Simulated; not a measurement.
# HoCu5F6Mo2, PBE: a self-consistent calculation at fixed positions

Program: an electronic-structure code (development build), plane waves with its own PAW datasets. The cell is a stack of two films. It was generated, and needn't be a real material.

## Input

Lengths are in Å, energies in eV and positions fractional. Keys for the starting density, mixing and convergence are left out.

```yaml
crystal:
  lattice:
    - [3.98531, -0.03064, -0.001291]
    - [0.040546, -5.290907, -0.047005]
    - [-0.003512, 0.096619, 10.819174]
  atoms:
    - { symbol: Ho, position: [0.722162, 0.782079, 0.065686] }
    - { symbol: Cu, position: [0.687443, 0.273155, 0.198766] }
    - { symbol: Cu, position: [0.683591, 0.811408, 0.324946] }
    - { symbol: Cu, position: [0.179929, 0.524065, 0.269717] }
    - { symbol: Cu, position: [0.192475, 0.017502, 0.249541] }
    - { symbol: Cu, position: [0.218524, 0.247479, 0.068708] }
    - { symbol: F, position: [0.169103, 0.929175, 0.611384] }
    - { symbol: F, position: [0.122337, 0.418744, 0.876066] }
    - { symbol: F, position: [0.642069, 0.180233, 0.487154] }
    - { symbol: F, position: [0.644951, 0.658161, 0.750233] }
    - { symbol: F, position: [0.144214, 0.40598, 0.614897] }
    - { symbol: F, position: [0.119808, 0.907888, 0.88291] }
    - { symbol: Mo, position: [0.148447, 0.158471, 0.486276] }
    - { symbol: Mo, position: [0.127969, 0.677423, 0.748173] }
kpoints:
  mp_grid: { grid: [5, 4, 2], shift: [0.0, 0.0, 0.5] }
magnetization:
  spin_polarized: false
scf:
  occupations: { method: fermi_dirac }
  lower_state_search: "off"
hamiltonian:
  pseudopotentials: { kind: paw }
  xc: pbe
basis:
  ecutwfc: 420
```

## Result

- Free energy: -59202.0977 eV per cell, -4228.7213 eV per atom (its zero depends on the PAW datasets)
- Energy extrapolated to zero smearing: -59201.5685 eV per cell
- Valence electrons: 186
- k-points at the start of the run: 20
- Spin: not polarised

Electrons near each atom are the smooth valence density's integral over a sphere (radii in Å: Ho 1.40, Cu 1.40, F 0.96, Mo 1.40). The spheres may overlap, only waves up to 11 Å⁻¹ are summed, and the values aren't ionic charges.

| Atom | Electrons |
|---|---|
| Ho 1 | 18.89 |
| Cu 2 | 18.67 |
| Cu 3 | 18.47 |
| Cu 4 | 18.54 |
| Cu 5 | 18.83 |
| Cu 6 | 18.48 |
| F 7 | 6.83 |
| F 8 | 6.71 |
| F 9 | 6.77 |
| F 10 | 6.77 |
| F 11 | 6.81 |
| F 12 | 6.75 |
| Mo 13 | 13.19 |
| Mo 14 | 13.27 |

Long-wave Fourier components of the smooth valence density, as its integral over the cell times exp(-iG·r), in electrons:

| h k l | d, Å | Re | Im |
|---|---|---|---|
| 0 0 1 | 10.818 | 9.87 | -50.3 |
| 0 0 2 | 5.409 | -32.7 | -15.6 |
| 0 1 0 | 5.290 | 8.52 | -0.70 |
| 0 1 -1 | 4.786 | 10.2 | 16.7 |
| 0 1 1 | 4.719 | -24.0 | -11.5 |
| 1 0 0 | 3.985 | 20.7 | -23.8 |
| 0 1 -2 | 3.816 | 37.2 | -23.4 |
| 0 1 2 | 3.749 | -6.03 | -22.1 |
| 1 0 -1 | 3.740 | -11.0 | -7.76 |
| 1 0 1 | 3.739 | 11.1 | 15.7 |
| 0 0 3 | 3.606 | 1.68 | 12.4 |
| 1 0 -2 | 3.209 | -1.14 | 3.50 |
| 1 0 2 | 3.208 | -4.10 | 7.35 |
| 1 1 0 | 3.207 | -29.8 | -1.04 |

This state isn't known to be the ground state.
